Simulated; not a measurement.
# H4P2O8Cs2, r2SCAN: a self-consistent calculation at fixed positions

Program: an electronic-structure code (development build), plane waves with its own PAW datasets. The cell matches entry 1535907 of the Crystallography Open Database, at 0.994 times its volume per atom.

## Input

Lengths are in Å, energies in eV and positions fractional. Keys for the starting density, mixing and convergence are left out.

```yaml
crystal:
  lattice:
    - [7.89104664, 0.0, 0.0]
    - [0.0, 6.35994804, 0.0]
    - [-1.48421744, 0.0, 4.642273]
  atoms:
    - { symbol: H, position: [0.361, 0.75, 0.22] }
    - { symbol: H, position: [0.639, 0.25, 0.78] }
    - { symbol: P, position: [0.23901, 0.763, 0.5288] }
    - { symbol: P, position: [0.76099, 0.263, 0.4712] }
    - { symbol: H, position: [0.0, 0.5, 0.5] }
    - { symbol: H, position: [0.0, 0.0, 0.5] }
    - { symbol: O, position: [0.3237, 0.7556, 0.8463] }
    - { symbol: O, position: [0.6763, 0.2556, 0.1537] }
    - { symbol: O, position: [0.3942, 0.753, 0.3894] }
    - { symbol: O, position: [0.6058, 0.253, 0.6106] }
    - { symbol: Cs, position: [0.26471, 0.25, 0.03156] }
    - { symbol: Cs, position: [0.73529, 0.75, 0.96844] }
    - { symbol: O, position: [0.124, 0.942, 0.4007] }
    - { symbol: O, position: [0.876, 0.442, 0.5993] }
    - { symbol: O, position: [0.136, 0.546, 0.433] }
    - { symbol: O, position: [0.864, 0.046, 0.567] }
kpoints:
  mp_grid: { grid: [3, 3, 4], shift: [0.0, 0.0, 0.5] }
magnetization:
  spin_polarized: false
scf:
  occupations: { method: fermi_dirac }
  lower_state_search: "off"
hamiltonian:
  pseudopotentials: { kind: paw }
  xc: r2scan
basis:
  ecutwfc: 500
```

## Result

- Free energy: -17509.6820 eV per cell, -1094.3551 eV per atom (its zero depends on the PAW datasets)
- Energy extrapolated to zero smearing: -17509.6820 eV per cell
- Valence electrons: 80
- k-points at the start of the run: 12
- Spin: not polarised

Electrons near each atom are the smooth valence density's integral over a sphere (radii in Å: H 0.66, P 1.39, O 0.95, Cs 1.40). The spheres may overlap, only waves up to 11 Å⁻¹ are summed, and the values aren't ionic charges.

| Atom | Electrons |
|---|---|
| H 1 | 1.68 |
| H 2 | 1.68 |
| P 3 | 9.97 |
| P 4 | 9.97 |
| H 5 | 0.71 |
| H 6 | 0.71 |
| O 7 | 5.95 |
| O 8 | 5.95 |
| O 9 | 6.24 |
| O 10 | 6.24 |
| Cs 11 | 6.69 |
| Cs 12 | 6.69 |
| O 13 | 6.03 |
| O 14 | 6.03 |
| O 15 | 5.91 |
| O 16 | 5.91 |

Long-wave Fourier components of the smooth valence density, as its integral over the cell times exp(-iG·r), in electrons:

| h k l | d, Å | Re | Im |
|---|---|---|---|
| 1 0 0 | 7.516 | 1.35 | 0.00 |
| 1 1 0 | 4.855 | 17.5 | -0.17 |
| 1 -1 0 | 4.855 | -17.5 | -0.17 |
| 0 0 1 | 4.642 | -16.9 | 0.00 |
| 1 0 -1 | 4.630 | -5.74 | 0.00 |
| 2 0 0 | 3.758 | -17.0 | 0.00 |
| 0 1 1 | 3.750 | 0.02 | -1.33 |
| 0 1 -1 | 3.750 | -0.02 | 1.33 |
| 1 1 -1 | 3.743 | -16.5 | 0.25 |
| 1 -1 -1 | 3.743 | 16.5 | 0.25 |
| 1 0 1 | 3.502 | -15.7 | 0.00 |
| 2 0 -1 | 3.486 | -0.14 | 0.00 |
| 2 1 0 | 3.236 | -10.1 | 0.58 |
| 2 -1 0 | 3.236 | 10.1 | 0.58 |

This state isn't known to be the ground state.
